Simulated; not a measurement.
# S8Sc4Mn2, a composed functional: a self-consistent calculation at fixed positions

Program: an electronic-structure code (development build), plane waves with its own PAW datasets. The cell is strained, with displaced atoms. It was generated, and needn't be a real material.

## Input

Lengths are in Å, energies in eV and positions fractional. Keys for the starting density, mixing and convergence are left out.

```yaml
crystal:
  lattice:
    - [0.007234, 5.259921, 5.251683]
    - [5.240279, 0.006816, 5.2521]
    - [5.237478, 5.257537, 0.009618]
  atoms:
    - { symbol: S, position: [0.257312, 0.241189, 0.258563] }
    - { symbol: S, position: [0.253085, 0.743028, 0.745009] }
    - { symbol: S, position: [0.263297, 0.269794, 0.705237] }
    - { symbol: S, position: [0.768945, 0.275943, 0.713943] }
    - { symbol: S, position: [0.723388, 0.235175, 0.266318] }
    - { symbol: S, position: [0.7389, 0.72843, 0.751666] }
    - { symbol: S, position: [0.27485, 0.712749, 0.264732] }
    - { symbol: S, position: [0.72346, 0.753401, 0.275405] }
    - { symbol: Sc, position: [0.492433, 0.506449, 0.491067] }
    - { symbol: Sc, position: [0.02348, 0.504635, 0.500217] }
    - { symbol: Sc, position: [0.480795, 0.495033, 0.002924] }
    - { symbol: Sc, position: [0.523528, 0.979071, 0.494437] }
    - { symbol: Mn, position: [0.118275, 0.125009, 0.142725] }
    - { symbol: Mn, position: [0.861378, 0.893762, 0.877936] }
kpoints:
  mp_grid: { grid: [3, 3, 3], shift: [0.0, 0.5, 0.0] }
magnetization:
  spin_polarized: false
scf:
  occupations: { method: cold, width: 0.0315 }
  lower_state_search: "off"
hamiltonian:
  pseudopotentials: { kind: paw }
  xc: { exchange: r2scan, correlation: pbe }
total_charge: 1
basis:
  ecutwfc: 500
```

## Result

- Free energy: -23642.6492 eV per cell, -1688.7607 eV per atom (its zero depends on the PAW datasets)
- Energy extrapolated to zero smearing: -23642.6499 eV per cell
- Valence electrons: 121
- k-points at the start of the run: 14
- Spin: not polarised

Electrons near each atom are the smooth valence density's integral over a sphere (radii in Å: S 1.32, Sc 1.40, Mn 1.40). The spheres may overlap, only waves up to 11 Å⁻¹ are summed, and the values aren't ionic charges.

| Atom | Electrons |
|---|---|
| S 1 | 5.49 |
| S 2 | 5.43 |
| S 3 | 5.49 |
| S 4 | 5.43 |
| S 5 | 5.47 |
| S 6 | 5.45 |
| S 7 | 5.56 |
| S 8 | 5.50 |
| Sc 9 | 9.67 |
| Sc 10 | 9.66 |
| Sc 11 | 9.48 |
| Sc 12 | 9.68 |
| Mn 13 | 14.05 |
| Mn 14 | 14.08 |

Long-wave Fourier components of the smooth valence density, as its integral over the cell times exp(-iG·r), in electrons:

| h k l | d, Å | Re | Im |
|---|---|---|---|
| 1 1 1 | 6.066 | 1.43 | 0.46 |
| 0 1 0 | 6.056 | -1.09 | 0.29 |
| 1 0 0 | 6.055 | -2.75 | -0.47 |
| 0 0 1 | 6.052 | -5.04 | -2.32 |
| 1 0 1 | 5.255 | -1.55 | 2.52 |
| 1 1 0 | 5.247 | 0.83 | 2.76 |
| 0 1 1 | 5.235 | 0.31 | -1.79 |
| 2 1 1 | 3.716 | -23.1 | 0.16 |
| 1 1 2 | 3.711 | -22.8 | 5.74 |
| 0 1 -1 | 3.710 | 23.3 | 0.97 |
| 1 2 1 | 3.710 | -22.6 | 4.61 |
| 1 -1 0 | 3.707 | 23.0 | 8.44 |
| 1 0 -1 | 3.703 | 23.0 | -0.21 |
| 2 1 2 | 3.170 | -25.2 | -0.22 |

This state isn't known to be the ground state.
